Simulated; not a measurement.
# MnNa15Cl16, r2SCAN: a self-consistent calculation at fixed positions

Program: an electronic-structure code (development build), plane waves with its own PAW datasets. The cell is a crystal's, with a point defect. It was generated, and needn't be a real material.

## Input

Lengths are in Å, energies in eV and positions fractional. Keys for the starting density, mixing and convergence are left out.

```yaml
crystal:
  lattice:
    - [-5.64300746, 5.64300746, 5.64300746]
    - [5.64300746, -5.64300746, 5.64300746]
    - [5.64300746, 5.64300746, -5.64300746]
  atoms:
    - { symbol: Mn, position: [0.0, 0.0, 0.0], spin: 4.0 }
    - { symbol: Na, position: [0.0, 0.25, 0.75] }
    - { symbol: Na, position: [0.0, 0.5, 0.5] }
    - { symbol: Na, position: [0.0, 0.75, 0.25] }
    - { symbol: Na, position: [0.25, 0.0, 0.75] }
    - { symbol: Na, position: [0.25, 0.25, 0.5] }
    - { symbol: Na, position: [0.25, 0.5, 0.25] }
    - { symbol: Na, position: [0.25, 0.75, 0.0] }
    - { symbol: Na, position: [0.5, 0.0, 0.5] }
    - { symbol: Na, position: [0.5, 0.25, 0.25] }
    - { symbol: Na, position: [0.5, 0.5, 0.0] }
    - { symbol: Na, position: [0.5, 0.75, 0.75] }
    - { symbol: Na, position: [0.75, 0.0, 0.25] }
    - { symbol: Na, position: [0.75, 0.25, 0.0] }
    - { symbol: Na, position: [0.75, 0.5, 0.75] }
    - { symbol: Na, position: [0.75, 0.75, 0.5] }
    - { symbol: Cl, position: [0.5, 0.5, 0.5] }
    - { symbol: Cl, position: [0.5, 0.75, 0.25] }
    - { symbol: Cl, position: [0.5, 0.0, 0.0] }
    - { symbol: Cl, position: [0.5, 0.25, 0.75] }
    - { symbol: Cl, position: [0.75, 0.5, 0.25] }
    - { symbol: Cl, position: [0.75, 0.75, 0.0] }
    - { symbol: Cl, position: [0.75, 0.0, 0.75] }
    - { symbol: Cl, position: [0.75, 0.25, 0.5] }
    - { symbol: Cl, position: [0.0, 0.5, 0.0] }
    - { symbol: Cl, position: [0.0, 0.75, 0.75] }
    - { symbol: Cl, position: [0.0, 0.0, 0.5] }
    - { symbol: Cl, position: [0.0, 0.25, 0.25] }
    - { symbol: Cl, position: [0.25, 0.5, 0.75] }
    - { symbol: Cl, position: [0.25, 0.75, 0.5] }
    - { symbol: Cl, position: [0.25, 0.0, 0.25] }
    - { symbol: Cl, position: [0.25, 0.25, 0.0] }
kpoints:
  mp_grid: { grid: [3, 3, 3], shift: [0.0, 0.0, 0.0] }
magnetization:
  spin_polarized: true
scf:
  occupations: { method: fermi_dirac, width: 0.0123 }
hamiltonian:
  pseudopotentials: { kind: paw }
  xc: r2scan
basis:
  ecutwfc: 500
total_charge: 2
```

## Result

- Free energy: -43639.2190 eV per cell, -1363.7256 eV per atom (its zero depends on the PAW datasets)
- Energy extrapolated to zero smearing: -43639.2143 eV per cell
- Valence electrons: 260
- k-points at the start of the run: 4
- Spin: collinear

Electrons near each atom are the smooth valence density's integral over a sphere (radii in Å: Mn 1.40, Na 1.40, Cl 1.28). The spheres may overlap, only waves up to 11 Å⁻¹ are summed, and the values aren't ionic charges. The spin moments are the program's own, from other spheres that don't overlap.

| Atom | Electrons | Spin moment, μB |
|---|---|---|
| Mn 1 | 13.38 | 4.64 |
| Na 2 | 8.23 | 0.00 |
| Na 3 | 8.23 | 0.00 |
| Na 4 | 8.23 | 0.00 |
| Na 5 | 8.23 | 0.00 |
| Na 6 | 8.23 | 0.00 |
| Na 7 | 8.23 | 0.00 |
| Na 8 | 8.23 | 0.00 |
| Na 9 | 8.23 | 0.00 |
| Na 10 | 8.23 | 0.00 |
| Na 11 | 8.23 | 0.00 |
| Na 12 | 8.23 | 0.00 |
| Na 13 | 8.23 | 0.00 |
| Na 14 | 8.23 | 0.00 |
| Na 15 | 8.23 | 0.00 |
| Na 16 | 8.23 | 0.00 |
| Cl 17 | 6.21 | -0.07 |
| Cl 18 | 6.21 | -0.08 |
| Cl 19 | 6.21 | -0.07 |
| Cl 20 | 6.21 | -0.08 |
| Cl 21 | 6.21 | -0.08 |
| Cl 22 | 6.21 | -0.01 |
| Cl 23 | 6.21 | -0.01 |
| Cl 24 | 6.21 | -0.08 |
| Cl 25 | 6.21 | -0.07 |
| Cl 26 | 6.21 | -0.01 |
| Cl 27 | 6.21 | -0.07 |
| Cl 28 | 6.21 | -0.01 |
| Cl 29 | 6.21 | -0.08 |
| Cl 30 | 6.21 | -0.08 |
| Cl 31 | 6.21 | -0.01 |
| Cl 32 | 6.21 | -0.01 |

Long-wave Fourier components of the smooth valence density, as its integral over the cell times exp(-iG·r), in electrons:

| h k l | d, Å | Re | Im |
|---|---|---|---|
| 0 0 1 | 7.980 | 5.36 | 0.00 |
| 0 1 0 | 7.980 | 5.36 | 0.00 |
| 0 1 -1 | 7.980 | 5.36 | 0.00 |
| 1 0 0 | 7.980 | 5.36 | 0.00 |
| 1 0 -1 | 7.980 | 5.36 | 0.00 |
| 1 -1 0 | 7.980 | 5.36 | 0.00 |
| 1 1 -1 | 5.643 | 4.83 | 0.00 |
| 1 -1 1 | 5.643 | 4.83 | 0.00 |
| 1 -1 -1 | 5.643 | 4.83 | 0.00 |
| 0 1 1 | 4.607 | 4.70 | 0.00 |
| 0 1 -2 | 4.607 | 4.70 | 0.00 |
| 0 2 -1 | 4.607 | 4.70 | 0.00 |
| 1 0 1 | 4.607 | 4.70 | 0.00 |
| 1 0 -2 | 4.607 | 4.70 | 0.00 |

This state isn't known to be the ground state.
